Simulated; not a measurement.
# Ir4Dy4Si4, PBE: a self-consistent calculation at fixed positions

Program: an electronic-structure code (development build), plane waves with its own PAW datasets. The cell is a known structure type with other elements put in, at an estimated volume. It was generated, and needn't be a real material.

## Input

Lengths are in Å, energies in eV and positions fractional. Keys for the starting density, mixing and convergence are left out.

```yaml
crystal:
  lattice:
    - [6.918583, 0.0, 0.0]
    - [0.0, 4.275056, 0.0]
    - [0.0, 0.0, 7.653182]
  atoms:
    - { symbol: Ir, position: [0.34306, 0.25, 0.436] }
    - { symbol: Ir, position: [0.15694, 0.75, 0.936] }
    - { symbol: Ir, position: [0.84306, 0.25, 0.064] }
    - { symbol: Ir, position: [0.65694, 0.75, 0.564] }
    - { symbol: Dy, position: [0.99364, 0.25, 0.68644] }
    - { symbol: Dy, position: [0.50636, 0.75, 0.18644] }
    - { symbol: Dy, position: [0.49364, 0.25, 0.81356] }
    - { symbol: Dy, position: [0.00636, 0.75, 0.31356] }
    - { symbol: Si, position: [0.2053, 0.25, 0.1129] }
    - { symbol: Si, position: [0.2947, 0.75, 0.6129] }
    - { symbol: Si, position: [0.7053, 0.25, 0.3871] }
    - { symbol: Si, position: [0.7947, 0.75, 0.8871] }
kpoints:
  mp_grid: { grid: [3, 4, 3], shift: [0.0, 0.5, 0.5] }
magnetization:
  spin_polarized: false
scf:
  occupations: { method: fermi_dirac, width: 0.0683 }
  lower_state_search: "off"
hamiltonian:
  pseudopotentials: { kind: paw }
  xc: pbe
basis:
  ecutwfc: 420
```

## Result

- Free energy: -92701.9316 eV per cell, -7725.1610 eV per atom (its zero depends on the PAW datasets)
- Energy extrapolated to zero smearing: -92701.0030 eV per cell
- Valence electrons: 164
- k-points at the start of the run: 8
- Spin: not polarised

Electrons near each atom are the smooth valence density's integral over a sphere (radii in Å: Ir 1.40, Dy 1.40, Si 1.40). The spheres may overlap, only waves up to 11 Å⁻¹ are summed, and the values aren't ionic charges.

| Atom | Electrons |
|---|---|
| Ir 1 | 15.98 |
| Ir 2 | 15.98 |
| Ir 3 | 15.98 |
| Ir 4 | 15.98 |
| Dy 5 | 17.95 |
| Dy 6 | 17.95 |
| Dy 7 | 17.95 |
| Dy 8 | 17.95 |
| Si 9 | 3.52 |
| Si 10 | 3.52 |
| Si 11 | 3.52 |
| Si 12 | 3.52 |

Long-wave Fourier components of the smooth valence density, as its integral over the cell times exp(-iG·r), in electrons:

| h k l | d, Å | Re | Im |
|---|---|---|---|
| 1 0 1 | 5.132 | 4.86 | 0.00 |
| 1 0 -1 | 5.132 | 4.86 | 0.00 |
| 0 0 2 | 3.827 | -6.34 | 0.00 |
| 0 1 1 | 3.732 | 30.2 | 0.00 |
| 0 1 -1 | 3.732 | -30.2 | 0.00 |
| 2 0 0 | 3.459 | 32.4 | 0.00 |
| 1 0 2 | 3.349 | 22.7 | 0.00 |
| 1 0 -2 | 3.349 | -22.7 | 0.00 |
| 1 1 1 | 3.285 | 28.5 | 0.00 |
| 1 1 -1 | 3.285 | 28.5 | 0.00 |
| 1 -1 1 | 3.285 | -28.5 | 0.00 |
| 1 -1 -1 | 3.285 | -28.5 | 0.00 |
| 2 0 1 | 3.152 | 9.43 | 0.00 |
| 2 0 -1 | 3.152 | -9.43 | 0.00 |

This state isn't known to be the ground state.
